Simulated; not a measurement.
# Se6Au6B2, a composed functional: a self-consistent calculation at fixed positions

Program: an electronic-structure code (development build), plane waves with its own PAW datasets. The cell is a known structure type with other elements put in, at an estimated volume. It was generated, and needn't be a real material.

## Input

Lengths are in Å, energies in eV and positions fractional. Keys for the starting density, mixing and convergence are left out.

```yaml
crystal:
  lattice:
    - [5.205497, 0.0, 0.0]
    - [0.0, 9.274084, 0.0]
    - [-0.904651, 0.0, 6.332615]
  atoms:
    - { symbol: Se, position: [0.6772, 0.25, 0.4384] }
    - { symbol: Se, position: [0.3228, 0.75, 0.5616] }
    - { symbol: Au, position: [0.7298, 0.5553, 0.329] }
    - { symbol: Au, position: [0.2702, 0.0553, 0.671] }
    - { symbol: Au, position: [0.2702, 0.4447, 0.671] }
    - { symbol: Au, position: [0.7298, 0.9447, 0.329] }
    - { symbol: B, position: [0.396, 0.25, 0.254] }
    - { symbol: B, position: [0.604, 0.75, 0.746] }
    - { symbol: Se, position: [0.2461, 0.0858, 0.1722] }
    - { symbol: Se, position: [0.7539, 0.5858, 0.8278] }
    - { symbol: Se, position: [0.7539, 0.9142, 0.8278] }
    - { symbol: Se, position: [0.2461, 0.4142, 0.1722] }
    - { symbol: Au, position: [0.8232, 0.25, 0.9746] }
    - { symbol: Au, position: [0.1768, 0.75, 0.0254] }
kpoints:
  mp_grid: { grid: [4, 2, 3], shift: [0.0, 0.5, 0.0] }
magnetization:
  spin_polarized: false
scf:
  occupations: { method: fermi_dirac, width: 0.065 }
  lower_state_search: "off"
hamiltonian:
  pseudopotentials: { kind: paw }
  xc: { exchange: r2scan, correlation: pbe }
basis:
  ecutwfc: 500
```

## Result

- Free energy: -112138.5817 eV per cell, -8009.8987 eV per atom (its zero depends on the PAW datasets)
- Energy extrapolated to zero smearing: -112138.5122 eV per cell
- Valence electrons: 216
- k-points at the start of the run: 7
- Spin: not polarised

Electrons near each atom are the smooth valence density's integral over a sphere (radii in Å: Se 1.40, Au 1.40, B 1.15). The spheres may overlap, only waves up to 11 Å⁻¹ are summed, and the values aren't ionic charges.

| Atom | Electrons |
|---|---|
| Se 1 | 15.30 |
| Se 2 | 15.30 |
| Au 3 | 17.57 |
| Au 4 | 17.57 |
| Au 5 | 17.57 |
| Au 6 | 17.57 |
| B 7 | 4.05 |
| B 8 | 4.05 |
| Se 9 | 15.30 |
| Se 10 | 15.30 |
| Se 11 | 15.30 |
| Se 12 | 15.30 |
| Au 13 | 17.59 |
| Au 14 | 17.59 |

Long-wave Fourier components of the smooth valence density, as its integral over the cell times exp(-iG·r), in electrons:

| h k l | d, Å | Re | Im |
|---|---|---|---|
| 0 0 1 | 6.333 | 1.41 | 0.00 |
| 0 1 1 | 5.230 | -15.9 | 0.00 |
| 0 1 -1 | 5.230 | 15.9 | 0.00 |
| 1 0 0 | 5.153 | -8.35 | 0.00 |
| 0 2 0 | 4.637 | 10.8 | 0.00 |
| 1 1 0 | 4.505 | 0.75 | 0.00 |
| 1 -1 0 | 4.505 | -0.75 | 0.00 |
| 1 0 -1 | 4.306 | 19.9 | 0.00 |
| 1 1 -1 | 3.906 | -5.16 | 0.00 |
| 1 -1 -1 | 3.906 | 5.16 | 0.00 |
| 1 0 1 | 3.746 | 33.2 | 0.00 |
| 0 2 1 | 3.741 | -13.7 | 0.00 |
| 0 2 -1 | 3.741 | -13.7 | 0.00 |
| 1 1 1 | 3.473 | 6.42 | 0.00 |

This state isn't known to be the ground state.
